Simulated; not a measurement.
# CdGe2, HSE06: a self-consistent calculation at fixed positions

Program: an electronic-structure code (development build), plane waves with its own PAW datasets. The system is an isolated atom, molecule or cluster in a periodic box.

## Input

Lengths are in Å, energies in eV and positions fractional. Keys for the starting density, mixing and convergence are left out.

```yaml
crystal:
  lattice:
    - [11.818626, 0.0, 0.0]
    - [0.0, 11.818626, 0.0]
    - [0.0, 0.0, 11.818626]
  atoms:
    - { symbol: Cd, position: [0.5, 0.5, 0.5] }
    - { symbol: Ge, position: [0.304300923, 0.5, 0.640751411] }
    - { symbol: Ge, position: [0.5, 0.304300923, 0.359248589] }
kpoints:
  mp_grid: { grid: [1, 1, 1], shift: [0, 0, 0] }
magnetization:
  spin_polarized: false
scf:
  occupations: { method: fermi_dirac }
hamiltonian:
  pseudopotentials: { kind: paw }
  xc: hse06
basis:
  ecutwfc: 420
```

## Result

- Free energy: -16842.0622 eV per cell, -5614.0207 eV per atom (its zero depends on the PAW datasets)
- Valence electrons: 48
- k-points at the start of the run: 1
- Spin: not polarised

Electrons near each atom are the smooth valence density's integral over a sphere (radii in Å: Cd 1.40, Ge 1.40). The spheres may overlap, only waves up to 11 Å⁻¹ are summed, and the values aren't ionic charges.

| Atom | Electrons |
|---|---|
| Cd 1 | 18.61 |
| Ge 2 | 12.34 |
| Ge 3 | 12.34 |

Long-wave Fourier components of the smooth valence density, as its integral over the cell times exp(-iG·r), in electrons:

| h k l | d, Å | Re | Im |
|---|---|---|---|
| 0 0 1 | 11.819 | -36.6 | 0.00 |
| 0 1 0 | 11.819 | -37.4 | -12.8 |
| 1 0 0 | 11.819 | -37.4 | -12.8 |
| 0 1 1 | 8.357 | 20.3 | 1.13 |
| 0 1 -1 | 8.357 | 39.6 | 14.7 |
| 1 0 1 | 8.357 | 39.6 | 14.7 |
| 1 0 -1 | 8.357 | 20.3 | 1.13 |
| 1 1 0 | 8.357 | 27.5 | 24.6 |
| 1 -1 0 | 8.357 | 27.6 | 0.00 |
| 1 1 1 | 6.824 | -23.6 | -15.2 |
| 1 1 -1 | 6.824 | -23.6 | -15.2 |
| 1 -1 1 | 6.824 | -42.5 | 0.00 |
| 1 -1 -1 | 6.824 | -5.11 | 0.00 |
| 0 0 2 | 5.909 | 12.9 | 0.00 |

This state isn't known to be the ground state.
